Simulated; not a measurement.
# RbClO4, a composed functional: a self-consistent calculation at fixed positions

Program: an electronic-structure code (development build), plane waves with its own PAW datasets. The cell matches entry 1010571 of the Crystallography Open Database, at 1.029 times its volume per atom.

## Input

Lengths are in Å, energies in eV and positions fractional. Keys for the starting density, mixing and convergence are left out.

```yaml
crystal:
  lattice:
    - [0.0, 3.861453, 3.861453]
    - [3.861453, 0.0, 3.861453]
    - [3.861453, 3.861453, 0.0]
  atoms:
    - { symbol: Rb, position: [0.5, 0.5, 0.5] }
    - { symbol: Cl, position: [0.0, 0.0, 0.0] }
    - { symbol: O, position: [0.127, 0.127, 0.127] }
    - { symbol: O, position: [0.619, 0.127, 0.127] }
    - { symbol: O, position: [0.127, 0.127, 0.619] }
    - { symbol: O, position: [0.127, 0.619, 0.127] }
kpoints:
  mp_grid: { grid: [4, 4, 4], shift: [0.0, 0.0, 0.0] }
magnetization:
  spin_polarized: false
scf:
  occupations: { method: fermi_dirac }
  lower_state_search: "off"
hamiltonian:
  pseudopotentials: { kind: paw }
  xc: { exchange: { rpw86: 0.69, b88: 0.31 }, correlation: pbesol }
basis:
  ecutwfc: 420
```

## Result

- Free energy: -6680.5796 eV per cell, -1113.4299 eV per atom (its zero depends on the PAW datasets)
- Energy extrapolated to zero smearing: -6680.5788 eV per cell
- Valence electrons: 40
- k-points at the start of the run: 8
- Spin: not polarised

Electrons near each atom are the smooth valence density's integral over a sphere (radii in Å: Rb 1.40, Cl 1.28, O 0.95). The spheres may overlap, only waves up to 11 Å⁻¹ are summed, and the values aren't ionic charges.

| Atom | Electrons |
|---|---|
| Rb 1 | 7.43 |
| Cl 2 | 7.36 |
| O 3 | 5.51 |
| O 4 | 5.51 |
| O 5 | 5.51 |
| O 6 | 5.51 |

Long-wave Fourier components of the smooth valence density, as its integral over the cell times exp(-iG·r), in electrons:

| h k l | d, Å | Re | Im |
|---|---|---|---|
| 0 1 0 | 4.459 | 5.70 | -7.70 |
| 1 0 0 | 4.459 | 5.70 | -7.70 |
| 0 0 1 | 4.459 | 5.70 | -7.70 |
| 1 1 1 | 4.459 | 5.70 | 7.70 |
| 0 1 1 | 3.861 | 9.10 | 0.00 |
| 1 0 1 | 3.861 | 9.10 | 0.00 |
| 1 1 0 | 3.861 | 9.10 | 0.00 |
| 1 -1 0 | 2.731 | 6.06 | 0.00 |
| 0 1 -1 | 2.731 | 6.06 | 0.00 |
| 1 0 -1 | 2.731 | 6.06 | 0.00 |
| 1 2 1 | 2.731 | 6.06 | 0.00 |
| 2 1 1 | 2.731 | 6.06 | 0.00 |
| 1 1 2 | 2.731 | 6.06 | 0.00 |
| 1 -1 1 | 2.329 | -5.89 | 5.07 |

This state isn't known to be the ground state.
